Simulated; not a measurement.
# Pt4Si4Ho2, r2SCAN: a self-consistent calculation at fixed positions

Program: an electronic-structure code (development build), plane waves with its own PAW datasets. The cell is a known structure type with other elements put in, at an estimated volume. It was generated, and needn't be a real material.

## Input

Lengths are in Å, energies in eV and positions fractional. Keys for the starting density, mixing and convergence are left out.

```yaml
crystal:
  lattice:
    - [4.155315, 0.0, 0.0]
    - [0.0, 4.155315, 0.0]
    - [0.0, 0.0, 9.748053]
  atoms:
    - { symbol: Pt, position: [0.0, 0.0, 0.0] }
    - { symbol: Pt, position: [0.5, 0.5, 0.0] }
    - { symbol: Si, position: [0.0, 0.0, 0.5] }
    - { symbol: Si, position: [0.5, 0.5, 0.5] }
    - { symbol: Pt, position: [0.0, 0.5, 0.376] }
    - { symbol: Pt, position: [0.5, 0.0, 0.624] }
    - { symbol: Si, position: [0.0, 0.5, 0.131] }
    - { symbol: Si, position: [0.5, 0.0, 0.869] }
    - { symbol: Ho, position: [0.0, 0.5, 0.744] }
    - { symbol: Ho, position: [0.5, 0.0, 0.256] }
kpoints:
  mp_grid: { grid: [4, 4, 2], shift: [0.0, 0.0, 0.0] }
magnetization:
  spin_polarized: false
scf:
  occupations: { method: methfessel_paxton, width: 0.0109 }
hamiltonian:
  pseudopotentials: { kind: paw }
  xc: r2scan
basis:
  ecutwfc: 500
```

## Result

- Free energy: -75369.9799 eV per cell, -7536.9980 eV per atom (its zero depends on the PAW datasets)
- Energy extrapolated to zero smearing: -75369.9797 eV per cell
- Valence electrons: 130
- k-points at the start of the run: 20 (the crystal's symmetry wasn't imposed)
- Spin: not polarised

Electrons near each atom are the smooth valence density's integral over a sphere (radii in Å: Pt 1.40, Si 1.40, Ho 1.40). The spheres may overlap, only waves up to 11 Å⁻¹ are summed, and the values aren't ionic charges.

| Atom | Electrons |
|---|---|
| Pt 1 | 17.29 |
| Pt 2 | 17.29 |
| Si 3 | 3.89 |
| Si 4 | 3.89 |
| Pt 5 | 17.50 |
| Pt 6 | 17.50 |
| Si 7 | 3.92 |
| Si 8 | 3.92 |
| Ho 9 | 18.90 |
| Ho 10 | 18.90 |

Long-wave Fourier components of the smooth valence density, as its integral over the cell times exp(-iG·r), in electrons:

| h k l | d, Å | Re | Im |
|---|---|---|---|
| 0 0 1 | 9.748 | 6.07 | 0.00 |
| 0 0 2 | 4.874 | -0.22 | 0.00 |
| 0 1 1 | 3.822 | 0.00 | -10.1 |
| 0 1 -1 | 3.822 | 0.00 | 10.1 |
| 1 0 1 | 3.822 | 0.03 | 10.1 |
| 1 0 -1 | 3.822 | -0.02 | -10.1 |
| 0 0 3 | 3.249 | 38.1 | 0.00 |
| 0 1 2 | 3.162 | 0.00 | -18.3 |
| 0 1 -2 | 3.162 | 0.00 | 18.3 |
| 1 0 2 | 3.162 | 0.00 | 18.3 |
| 1 0 -2 | 3.162 | 0.00 | -18.3 |
| 1 1 0 | 2.938 | -26.5 | 0.02 |
| 1 -1 0 | 2.938 | -26.5 | 0.02 |
| 1 1 1 | 2.813 | 33.0 | 0.00 |

This state isn't known to be the ground state.
